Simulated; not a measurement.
# Cu2O4Rb2, r2SCAN +U with spin-orbit coupling: a self-consistent calculation at fixed positions

Program: an electronic-structure code (development build), plane waves with its own PAW datasets. The cell matches entry 1527506 of the Crystallography Open Database, at 1.016 times its volume per atom.

## Input

Lengths are in Å, energies in eV and positions fractional. Keys for the starting density, mixing and convergence are left out.

```yaml
crystal:
  lattice:
    - [4.805024, 0.0, 0.0]
    - [2.402512, -6.041463, 0.0]
    - [0.0, 0.0, -5.458427]
  atoms:
    - { symbol: Cu, position: [0.0, 0.0, 0.75], spin: 1, spin_axis: [0.0, 0.0, -1.0] }
    - { symbol: Cu, position: [0.0, 0.0, 0.25], spin: 1, spin_axis: [0.0, 0.0, -1.0] }
    - { symbol: O, position: [0.104, 0.792, 0.0] }
    - { symbol: O, position: [0.896, 0.208, 0.5] }
    - { symbol: O, position: [0.896, 0.208, 0.0] }
    - { symbol: O, position: [0.104, 0.792, 0.5] }
    - { symbol: Rb, position: [0.308, 0.384, 0.75] }
    - { symbol: Rb, position: [0.692, 0.616, 0.25] }
kpoints:
  mp_grid: { grid: [4, 3, 4], shift: [0.0, 0.0, 0.5] }
magnetization:
  noncollinear: true
  spin_orbit: true
scf:
  occupations: { method: fermi_dirac, width: 0.0724 }
hamiltonian:
  pseudopotentials: { kind: paw_fr }
  xc: r2scan
  hubbard:
    projectors: all-electron-ortho-atomic
    sites: [{ species: Cu, l: d, u_eff: 6.51 }]
basis:
  ecutwfc: 500
```

## Result

- Free energy: -22076.3444 eV per cell, -2759.5431 eV per atom (its zero depends on the PAW datasets)
- Energy extrapolated to zero smearing: -22076.3444 eV per cell
- Valence electrons: 80
- k-points at the start of the run: 14
- Spin: spinor wavefunctions, with every site's spin moment under 0.01 μB

Electrons near each atom are the smooth valence density's integral over a sphere (radii in Å: Cu 1.40, O 0.95, Rb 1.40). The spheres may overlap, only waves up to 11 Å⁻¹ are summed, and the values aren't ionic charges.

| Atom | Electrons |
|---|---|
| Cu 1 | 19.72 |
| Cu 2 | 19.72 |
| O 3 | 5.62 |
| O 4 | 5.62 |
| O 5 | 5.62 |
| O 6 | 5.62 |
| Rb 7 | 7.50 |
| Rb 8 | 7.50 |

Eigenvalues of the Hubbard occupation matrices (spin and orbital together):

- Cu 1 3d: 0.66 0.66 0.98 0.98 1.00 1.00 1.00 1.00 1.00 1.00
- Cu 2 3d: 0.66 0.66 0.98 0.98 1.00 1.00 1.00 1.00 1.00 1.00

Long-wave Fourier components of the smooth valence density, as its integral over the cell times exp(-iG·r), in electrons:

| h k l | d, Å | Re | Im |
|---|---|---|---|
| 0 1 0 | 6.042 | 30.2 | 0.00 |
| 1 0 0 | 4.465 | 45.7 | 0.00 |
| 1 1 0 | 4.465 | 45.7 | 0.00 |
| 0 1 1 | 4.050 | 7.58 | 0.00 |
| 0 1 -1 | 4.050 | -7.58 | 0.00 |
| 1 0 1 | 3.456 | 9.24 | 0.00 |
| 1 0 -1 | 3.456 | -9.24 | 0.00 |
| 1 1 1 | 3.456 | -9.24 | 0.00 |
| 1 1 -1 | 3.456 | 9.24 | 0.00 |
| 1 2 0 | 3.087 | 29.8 | 0.00 |
| 1 -1 0 | 3.087 | 29.8 | 0.00 |
| 0 2 0 | 3.021 | 14.0 | 0.00 |
| 0 0 2 | 2.729 | -17.9 | 0.00 |
| 1 2 1 | 2.687 | 3.32 | 0.00 |

This state isn't known to be the ground state.
